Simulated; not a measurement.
# BaPtGe3, PBE: a self-consistent calculation at fixed positions

Program: an electronic-structure code (development build), plane waves with its own PAW datasets. The cell is a known structure type with other elements put in, at an estimated volume. It was generated, and needn't be a real material.

## Input

Lengths are in Å, energies in eV and positions fractional. Keys for the starting density, mixing and convergence are left out.

```yaml
crystal:
  lattice:
    - [0.0, 4.591692, 0.0]
    - [4.591692, 0.0, 0.0]
    - [2.295846, 2.295846, -5.104346]
  atoms:
    - { symbol: Ba, position: [0.0, 0.0, 0.0] }
    - { symbol: Pt, position: [0.35808, 0.35808, 0.28384] }
    - { symbol: Ge, position: [0.60039, 0.60039, 0.79922] }
    - { symbol: Ge, position: [0.24971, 0.74971, 0.50058] }
    - { symbol: Ge, position: [0.74971, 0.24971, 0.50058] }
kpoints:
  mp_grid: { grid: [4, 4, 4], shift: [0.0, 0.0, 0.5] }
magnetization:
  spin_polarized: false
scf:
  occupations: { method: fermi_dirac, width: 0.0207 }
  lower_state_search: "off"
hamiltonian:
  pseudopotentials: { kind: paw }
  xc: pbe
basis:
  ecutwfc: 420
```

## Result

- Free energy: -31360.7606 eV per cell, -6272.1521 eV per atom (its zero depends on the PAW datasets)
- Energy extrapolated to zero smearing: -31360.7586 eV per cell
- Valence electrons: 70
- k-points at the start of the run: 11
- Spin: not polarised

Electrons near each atom are the smooth valence density's integral over a sphere (radii in Å: Ba 1.40, Pt 1.40, Ge 1.40). The spheres may overlap, only waves up to 11 Å⁻¹ are summed, and the values aren't ionic charges.

| Atom | Electrons |
|---|---|
| Ba 1 | 7.34 |
| Pt 2 | 17.17 |
| Ge 3 | 12.98 |
| Ge 4 | 12.95 |
| Ge 5 | 12.95 |

Long-wave Fourier components of the smooth valence density, as its integral over the cell times exp(-iG·r), in electrons:

| h k l | d, Å | Re | Im |
|---|---|---|---|
| 0 0 1 | 5.104 | -16.9 | -3.09 |
| 0 1 0 | 4.188 | -12.3 | -4.07 |
| 0 1 1 | 4.188 | -12.3 | 4.07 |
| 1 0 0 | 4.188 | -12.3 | -4.07 |
| 1 0 1 | 4.188 | -12.3 | 4.07 |
| 1 1 1 | 3.247 | 5.42 | 0.00 |
| 1 -1 0 | 3.247 | 5.42 | 0.00 |
| 1 1 0 | 2.740 | 21.7 | 1.01 |
| 1 1 2 | 2.740 | 21.7 | -1.01 |
| 1 -1 1 | 2.740 | 21.7 | -1.01 |
| 1 -1 -1 | 2.740 | 21.7 | 1.01 |
| 0 1 2 | 2.734 | 14.5 | -4.25 |
| 0 1 -1 | 2.734 | 14.5 | 4.25 |
| 1 0 2 | 2.734 | 14.5 | -4.25 |

This state isn't known to be the ground state.
